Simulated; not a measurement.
# Ge2Al2Sr3, PBEsol: a self-consistent calculation at fixed positions

Program: an electronic-structure code (development build), plane waves with its own PAW datasets. The cell is a known structure type with other elements put in, then strained and with its atoms displaced. It was generated, and needn't be a real material.

## Input

Lengths are in Å, energies in eV and positions fractional. Keys for the starting density, mixing and convergence are left out.

```yaml
crystal:
  lattice:
    - [-0.082293, -0.092503, 4.768403]
    - [4.318585, -0.051895, -0.07432]
    - [2.085405, 9.85257, -2.606545]
  atoms:
    - { symbol: Ge, position: [0.323753, 0.711057, 0.719066] }
    - { symbol: Ge, position: [0.624918, 0.339929, 0.287174] }
    - { symbol: Al, position: [0.415262, 0.078016, 0.8732] }
    - { symbol: Al, position: [0.565812, 0.935698, 0.130706] }
    - { symbol: Sr, position: [0.993474, 0.493482, 0.986997] }
    - { symbol: Sr, position: [0.192366, 0.790331, 0.368259] }
    - { symbol: Sr, position: [0.86875, 0.181124, 0.647193] }
kpoints:
  mp_grid: { grid: [4, 4, 2], shift: [0.5, 0.5, 0.0] }
magnetization:
  spin_polarized: false
scf:
  occupations: { method: fermi_dirac }
  lower_state_search: "off"
hamiltonian:
  pseudopotentials: { kind: paw }
  xc: pbesol
basis:
  ecutwfc: 420
```

## Result

- Free energy: -20035.7269 eV per cell, -2862.2467 eV per atom (its zero depends on the PAW datasets)
- Energy extrapolated to zero smearing: -20035.6854 eV per cell
- Valence electrons: 64
- k-points at the start of the run: 16
- Spin: not polarised

Electrons near each atom are the smooth valence density's integral over a sphere (radii in Å: Ge 1.40, Al 1.40, Sr 1.40). The spheres may overlap, only waves up to 11 Å⁻¹ are summed, and the values aren't ionic charges.

| Atom | Electrons |
|---|---|
| Ge 1 | 12.98 |
| Ge 2 | 12.87 |
| Al 3 | 2.13 |
| Al 4 | 2.04 |
| Sr 5 | 8.03 |
| Sr 6 | 8.02 |
| Sr 7 | 8.08 |

Long-wave Fourier components of the smooth valence density, as its integral over the cell times exp(-iG·r), in electrons:

| h k l | d, Å | Re | Im |
|---|---|---|---|
| 0 0 1 | 9.825 | -4.62 | 1.38 |
| 0 0 2 | 4.912 | -17.7 | 2.27 |
| 1 0 -1 | 4.671 | -7.33 | -3.99 |
| 1 0 0 | 4.589 | -2.42 | -3.48 |
| 0 1 0 | 4.237 | -8.53 | 1.45 |
| 0 1 1 | 4.194 | -15.7 | 2.70 |
| 1 0 -2 | 3.926 | 12.8 | 4.13 |
| 1 0 1 | 3.783 | 13.9 | 6.27 |
| 0 1 -1 | 3.645 | 5.56 | -4.26 |
| 0 1 2 | 3.563 | -0.01 | -4.23 |
| 0 0 3 | 3.275 | 25.1 | -0.73 |
| 1 -1 -1 | 3.256 | 21.6 | 4.37 |
| 1 1 0 | 3.144 | 22.9 | -1.38 |
| 1 -1 -2 | 3.098 | -9.73 | 2.56 |

This state isn't known to be the ground state.
